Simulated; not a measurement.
# Cu4Ge2S6, r2SCAN: a self-consistent calculation at fixed positions

Program: an electronic-structure code (development build), plane waves with its own PAW datasets. The cell is a known structure type with other elements put in, at an estimated volume. It was generated, and needn't be a real material.

## Input

Lengths are in Å, energies in eV and positions fractional. Keys for the starting density, mixing and convergence are left out.

```yaml
crystal:
  lattice:
    - [3.20415, 5.547919, 0.0]
    - [3.20415, -5.547919, 0.0]
    - [2.141299, 0.0, -6.041801]
  atoms:
    - { symbol: Cu, position: [0.09265, 0.92633, 0.96022] }
    - { symbol: Cu, position: [0.92633, 0.09265, 0.46022] }
    - { symbol: Cu, position: [0.76648, 0.26154, 0.96062] }
    - { symbol: Cu, position: [0.26154, 0.76648, 0.46062] }
    - { symbol: Ge, position: [0.43115, 0.60183, 0.95794] }
    - { symbol: Ge, position: [0.60183, 0.43115, 0.45794] }
    - { symbol: S, position: [0.82424, 0.00336, 0.85078] }
    - { symbol: S, position: [0.00336, 0.82424, 0.35078] }
    - { symbol: S, position: [0.65247, 0.11665, 0.32748] }
    - { symbol: S, position: [0.11665, 0.65247, 0.82748] }
    - { symbol: S, position: [0.45628, 0.27532, 0.86354] }
    - { symbol: S, position: [0.27532, 0.45628, 0.36354] }
kpoints:
  mp_grid: { grid: [4, 4, 3], shift: [0.0, 0.0, 0.0] }
magnetization:
  spin_polarized: false
scf:
  occupations: { method: gaussian, width: 0.0275 }
  lower_state_search: "off"
hamiltonian:
  pseudopotentials: { kind: paw }
  xc: r2scan
basis:
  ecutwfc: 500
```

## Result

- Free energy: -40569.0101 eV per cell, -3380.7508 eV per atom (its zero depends on the PAW datasets)
- Energy extrapolated to zero smearing: -40569.0097 eV per cell
- Valence electrons: 140
- k-points at the start of the run: 17
- Spin: not polarised

Electrons near each atom are the smooth valence density's integral over a sphere (radii in Å: Cu 1.40, Ge 1.40, S 1.32). The spheres may overlap, only waves up to 11 Å⁻¹ are summed, and the values aren't ionic charges.

| Atom | Electrons |
|---|---|
| Cu 1 | 19.16 |
| Cu 2 | 19.16 |
| Cu 3 | 19.25 |
| Cu 4 | 19.25 |
| Ge 5 | 12.88 |
| Ge 6 | 12.88 |
| S 7 | 5.61 |
| S 8 | 5.61 |
| S 9 | 5.55 |
| S 10 | 5.55 |
| S 11 | 5.53 |
| S 12 | 5.53 |

Long-wave Fourier components of the smooth valence density, as its integral over the cell times exp(-iG·r), in electrons:

| h k l | d, Å | Re | Im |
|---|---|---|---|
| 1 -1 0 | 5.548 | -6.96 | 0.00 |
| 1 0 0 | 5.305 | 12.2 | -0.71 |
| 0 1 0 | 5.305 | 12.2 | -0.71 |
| 1 0 1 | 4.734 | -1.06 | 6.89 |
| 0 1 1 | 4.734 | 1.06 | -6.89 |
| 1 -1 1 | 4.086 | 2.79 | -8.77 |
| 1 -1 -1 | 4.086 | -2.79 | -8.77 |
| 0 1 -1 | 3.509 | -0.79 | -5.32 |
| 1 0 -1 | 3.509 | 0.79 | 5.32 |
| 2 -1 0 | 3.154 | -2.00 | -1.00 |
| 1 -2 0 | 3.154 | -2.00 | 1.00 |
| 0 1 2 | 3.036 | 8.13 | 4.84 |
| 1 0 2 | 3.036 | 8.13 | 4.84 |
| 0 0 2 | 3.021 | 62.7 | 52.3 |

This state isn't known to be the ground state.
